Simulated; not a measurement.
# BrBi2O4Yb, PBE: a self-consistent calculation at fixed positions

Program: an electronic-structure code (development build), plane waves with its own PAW datasets. The cell is strained, with displaced atoms. It was generated, and needn't be a real material.

## Input

Lengths are in Å, energies in eV and positions fractional. Keys for the starting density, mixing and convergence are left out.

```yaml
crystal:
  lattice:
    - [3.961754, 0.025178, -0.020209]
    - [0.025178, 3.970922, 0.068771]
    - [-0.047938, 0.163133, 9.307789]
  atoms:
    - { symbol: Br, position: [0.996244, 0.96763, 0.476674] }
    - { symbol: Bi, position: [0.480518, 0.446926, 0.746992] }
    - { symbol: Bi, position: [0.504914, 0.521949, 0.283543] }
    - { symbol: O, position: [0.531258, 0.99473, 0.878375] }
    - { symbol: O, position: [0.96479, 0.585992, 0.831475] }
    - { symbol: O, position: [0.436598, 0.02953, 0.127603] }
    - { symbol: O, position: [0.932082, 0.52475, 0.153094] }
    - { symbol: Yb, position: [0.978501, 0.031831, 0.012284] }
kpoints:
  mp_grid: { grid: [5, 5, 2], shift: [0.0, 0.5, 0.5] }
magnetization:
  spin_polarized: false
scf:
  occupations: { method: gaussian, width: 0.1237 }
  lower_state_search: "off"
hamiltonian:
  pseudopotentials: { kind: paw }
  xc: pbe
basis:
  ecutwfc: 420
```

## Result

- Free energy: -43643.4870 eV per cell, -5455.4359 eV per atom (its zero depends on the PAW datasets)
- Energy extrapolated to zero smearing: -43643.4499 eV per cell
- Valence electrons: 85
- k-points at the start of the run: 25
- Spin: not polarised

Electrons near each atom are the smooth valence density's integral over a sphere (radii in Å: Br 1.40, Bi 1.40, O 0.95, Yb 1.40). The spheres may overlap, only waves up to 11 Å⁻¹ are summed, and the values aren't ionic charges.

| Atom | Electrons |
|---|---|
| Br 1 | 6.05 |
| Bi 2 | 12.75 |
| Bi 3 | 12.62 |
| O 4 | 5.66 |
| O 5 | 5.64 |
| O 6 | 5.63 |
| O 7 | 5.67 |
| Yb 8 | 22.13 |

Long-wave Fourier components of the smooth valence density, as its integral over the cell times exp(-iG·r), in electrons:

| h k l | d, Å | Re | Im |
|---|---|---|---|
| 0 0 1 | 9.303 | 27.8 | -2.26 |
| 0 0 2 | 4.652 | -1.25 | 1.91 |
| 0 1 0 | 3.969 | 4.12 | -2.06 |
| 1 0 0 | 3.961 | 3.11 | 3.97 |
| 0 1 1 | 3.697 | 20.1 | -4.94 |
| 1 0 -1 | 3.659 | 14.3 | 5.09 |
| 1 0 1 | 3.631 | 14.7 | 1.77 |
| 0 1 -1 | 3.605 | 16.5 | -1.91 |
| 0 0 3 | 3.101 | 3.26 | -7.73 |
| 0 1 2 | 3.073 | 33.8 | -6.11 |
| 1 0 -2 | 3.032 | 31.7 | 6.92 |
| 1 0 2 | 3.000 | 28.4 | -2.91 |
| 0 1 -2 | 2.968 | 39.8 | 1.01 |
| 1 1 0 | 2.822 | 15.2 | 1.59 |

This state isn't known to be the ground state.
